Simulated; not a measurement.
# O5Li5Bi, PBE with spin-orbit coupling: a self-consistent calculation at fixed positions

Program: an electronic-structure code (development build), plane waves with its own PAW datasets. The cell is strained, with displaced atoms. It was generated, and needn't be a real material.

## Input

Lengths are in Å, energies in eV and positions fractional. Keys for the starting density, mixing and convergence are left out.

```yaml
crystal:
  lattice:
    - [0.010754, 4.036604, 0.000551]
    - [4.869106, -2.005386, -0.024181]
    - [1.966237, 0.004395, -5.503181]
  atoms:
    - { symbol: O, position: [0.48227, 0.006665, 0.946302] }
    - { symbol: O, position: [0.782596, 0.636369, 0.332181] }
    - { symbol: Li, position: [0.235978, 0.517127, 0.372517] }
    - { symbol: Bi, position: [0.966172, 0.994042, 0.000313] }
    - { symbol: Li, position: [0.703821, 0.428205, 0.653757] }
    - { symbol: O, position: [0.164899, 0.317183, 0.665869] }
    - { symbol: Li, position: [0.987995, 0.001416, 0.43104] }
    - { symbol: Li, position: [0.618774, 0.320608, 0.134992] }
    - { symbol: O, position: [0.813864, 0.683052, 0.789292] }
    - { symbol: O, position: [0.154893, 0.299518, 0.159003] }
    - { symbol: Li, position: [0.28981, 0.601354, 0.884212] }
kpoints:
  mp_grid: { grid: [5, 4, 4], shift: [0.0, 0.0, 0.0] }
magnetization:
  noncollinear: true
  spin_orbit: true
scf:
  occupations: { method: gaussian, width: 0.1082 }
hamiltonian:
  pseudopotentials: { kind: paw_fr }
  xc: pbe
basis:
  ecutwfc: 420
```

## Result

- Free energy: -16302.2077 eV per cell, -1482.0189 eV per atom (its zero depends on the PAW datasets)
- Energy extrapolated to zero smearing: -16302.2077 eV per cell
- Valence electrons: 60
- k-points at the start of the run: 42
- Spin: spinor wavefunctions, with every site's spin moment under 0.01 μB

Electrons near each atom are the smooth valence density's integral over a sphere (radii in Å: O 0.95, Li 1.40, Bi 1.40). The spheres may overlap, only waves up to 11 Å⁻¹ are summed, and the values aren't ionic charges.

| Atom | Electrons |
|---|---|
| O 1 | 5.78 |
| O 2 | 5.67 |
| Li 3 | 4.34 |
| Bi 4 | 13.41 |
| Li 5 | 4.57 |
| O 6 | 5.73 |
| Li 7 | 3.76 |
| Li 8 | 3.55 |
| O 9 | 5.66 |
| O 10 | 5.83 |
| Li 11 | 3.91 |

Long-wave Fourier components of the smooth valence density, as the integral over the cell of the density times exp(-iG·r), in electrons:

| h k l | d, Å | Re | Im |
|---|---|---|---|
| 0 0 1 | 5.494 | 14.1 | 1.74 |
| 0 1 0 | 4.582 | 1.42 | -2.32 |
| 0 1 1 | 4.317 | 12.9 | -0.15 |
| 1 0 0 | 3.701 | 12.4 | 1.98 |
| 1 -1 0 | 3.687 | 16.9 | 1.37 |
| 1 0 1 | 3.286 | 0.58 | -1.87 |
| 1 -1 -1 | 3.277 | 0.52 | 3.54 |
| 0 1 -1 | 3.045 | 14.7 | -1.34 |
| 1 0 -1 | 2.891 | 0.96 | 0.98 |
| 1 -1 1 | 2.884 | 1.19 | -0.47 |
| 0 1 2 | 2.817 | 1.31 | 1.70 |
| 0 0 2 | 2.747 | 0.95 | 2.03 |
| 1 1 1 | 2.498 | 2.86 | 0.08 |
| 1 -2 -1 | 2.486 | 2.53 | 2.07 |

This state isn't known to be the ground state.
